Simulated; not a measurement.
# In2Co3Se2, r2SCAN: a self-consistent calculation at fixed positions

Program: an electronic-structure code (development build), plane waves with its own PAW datasets. The cell is a known structure type with other elements put in, then strained and with its atoms displaced. It was generated, and needn't be a real material.

## Input

Lengths are in Å, energies in eV and positions fractional. Keys for the starting density, mixing and convergence are left out.

```yaml
crystal:
  lattice:
    - [-0.133951, -3.190452, 4.250151]
    - [2.726193, -1.719969, -4.345921]
    - [2.888849, 1.765, 4.208648]
  atoms:
    - { symbol: In, position: [0.975506, 0.967407, 0.994551] }
    - { symbol: Co, position: [0.029681, 0.508902, 0.521512] }
    - { symbol: Co, position: [0.495606, 0.012411, 0.507403] }
    - { symbol: Co, position: [0.02853, 0.040287, 0.517872] }
    - { symbol: Se, position: [0.737532, 0.306237, 0.838608] }
    - { symbol: Se, position: [0.273182, 0.720082, 0.217734] }
    - { symbol: In, position: [0.475656, 0.52402, 0.509456] }
kpoints:
  mp_grid: { grid: [4, 4, 4], shift: [0.5, 0.5, 0.0] }
magnetization:
  spin_polarized: false
scf:
  occupations: { method: fermi_dirac }
  lower_state_search: "off"
hamiltonian:
  pseudopotentials: { kind: paw }
  xc: r2scan
basis:
  ecutwfc: 500
```

## Result

- Free energy: -37573.5978 eV per cell, -5367.6568 eV per atom (its zero depends on the PAW datasets)
- Energy extrapolated to zero smearing: -37573.5170 eV per cell
- Valence electrons: 109
- k-points at the start of the run: 32
- Spin: not polarised

Electrons near each atom are the smooth valence density's integral over a sphere (radii in Å: In 1.40, Co 1.39, Se 1.40). The spheres may overlap, only waves up to 11 Å⁻¹ are summed, and the values aren't ionic charges.

| Atom | Electrons |
|---|---|
| In 1 | 11.40 |
| Co 2 | 17.59 |
| Co 3 | 17.54 |
| Co 4 | 17.08 |
| Se 5 | 15.60 |
| Se 6 | 15.97 |
| In 7 | 11.59 |

Long-wave Fourier components of the smooth valence density, as its integral over the cell times exp(-iG·r), in electrons:

| h k l | d, Å | Re | Im |
|---|---|---|---|
| 0 0 1 | 4.638 | -34.6 | 3.56 |
| 1 0 0 | 4.554 | 11.4 | -5.74 |
| 0 1 0 | 4.520 | 7.12 | 0.03 |
| 1 -1 1 | 4.266 | 14.4 | -4.92 |
| 0 1 -1 | 3.962 | -20.8 | 1.94 |
| 1 -1 0 | 3.945 | -19.4 | 2.56 |
| 1 0 1 | 3.762 | -18.1 | 15.7 |
| 1 0 -1 | 2.902 | 20.5 | 7.53 |
| 0 1 1 | 2.804 | 18.3 | -0.57 |
| 1 1 0 | 2.773 | 20.8 | -1.38 |
| 1 -2 1 | 2.700 | 20.9 | 1.79 |
| 1 -1 2 | 2.686 | 20.2 | -1.50 |
| 2 -1 1 | 2.648 | 19.7 | -3.36 |
| 1 -1 -1 | 2.450 | -1.13 | -6.04 |

This state isn't known to be the ground state.
